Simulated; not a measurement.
# MgS, r2SCAN: a self-consistent calculation at fixed positions

Program: an electronic-structure code (development build), plane waves with its own PAW datasets. The cell is strained, with displaced atoms. It was generated, and needn't be a real material.

## Input

Lengths are in Å, energies in eV and positions fractional. Keys for the starting density, mixing and convergence are left out.

```yaml
crystal:
  lattice:
    - [0.000185, 2.649101, 2.655088]
    - [2.644967, -0.004293, 2.659567]
    - [2.647744, 2.656356, -0.00707]
  atoms:
    - { symbol: Mg, position: [0.997543, 0.005704, 0.985457] }
    - { symbol: S, position: [0.526962, 0.484318, 0.487789] }
kpoints:
  mp_grid: { grid: [6, 6, 6], shift: [0.5, 0.0, 0.0] }
magnetization:
  spin_polarized: false
scf:
  occupations: { method: methfessel_paxton, width: 0.0148 }
  lower_state_search: "off"
hamiltonian:
  pseudopotentials: { kind: paw }
  xc: r2scan
basis:
  ecutwfc: 500
```

## Result

- Free energy: -2835.5356 eV per cell, -1417.7678 eV per atom (its zero depends on the PAW datasets)
- Energy extrapolated to zero smearing: -2835.5356 eV per cell
- Valence electrons: 16
- k-points at the start of the run: 108
- Spin: not polarised

Electrons near each atom are the smooth valence density's integral over a sphere (radii in Å: Mg 1.40, S 1.32). The spheres may overlap, only waves up to 11 Å⁻¹ are summed, and the values aren't ionic charges.

| Atom | Electrons |
|---|---|
| Mg 1 | 8.87 |
| S 2 | 5.46 |

Long-wave Fourier components of the smooth valence density, as its integral over the cell times exp(-iG·r), in electrons:

| h k l | d, Å | Re | Im |
|---|---|---|---|
| 0 0 1 | 3.071 | 4.27 | 0.43 |
| 0 1 0 | 3.067 | 4.30 | -0.55 |
| 1 1 1 | 3.060 | 4.28 | 0.50 |
| 1 0 0 | 3.060 | 4.34 | 0.61 |
| 1 1 0 | 2.661 | 8.77 | -0.28 |
| 1 0 1 | 2.655 | 8.72 | 0.52 |
| 0 1 1 | 2.646 | 8.69 | 0.73 |
| 0 1 -1 | 1.883 | 6.03 | -0.69 |
| 1 0 -1 | 1.877 | 6.02 | -0.55 |
| 1 2 1 | 1.875 | 6.04 | 0.25 |
| 2 1 1 | 1.875 | 6.02 | 0.40 |
| 1 1 2 | 1.875 | 5.97 | 0.94 |
| 1 -1 0 | 1.873 | 6.01 | 0.15 |
| 1 1 -1 | 1.606 | 4.83 | -0.55 |

This state isn't known to be the ground state.
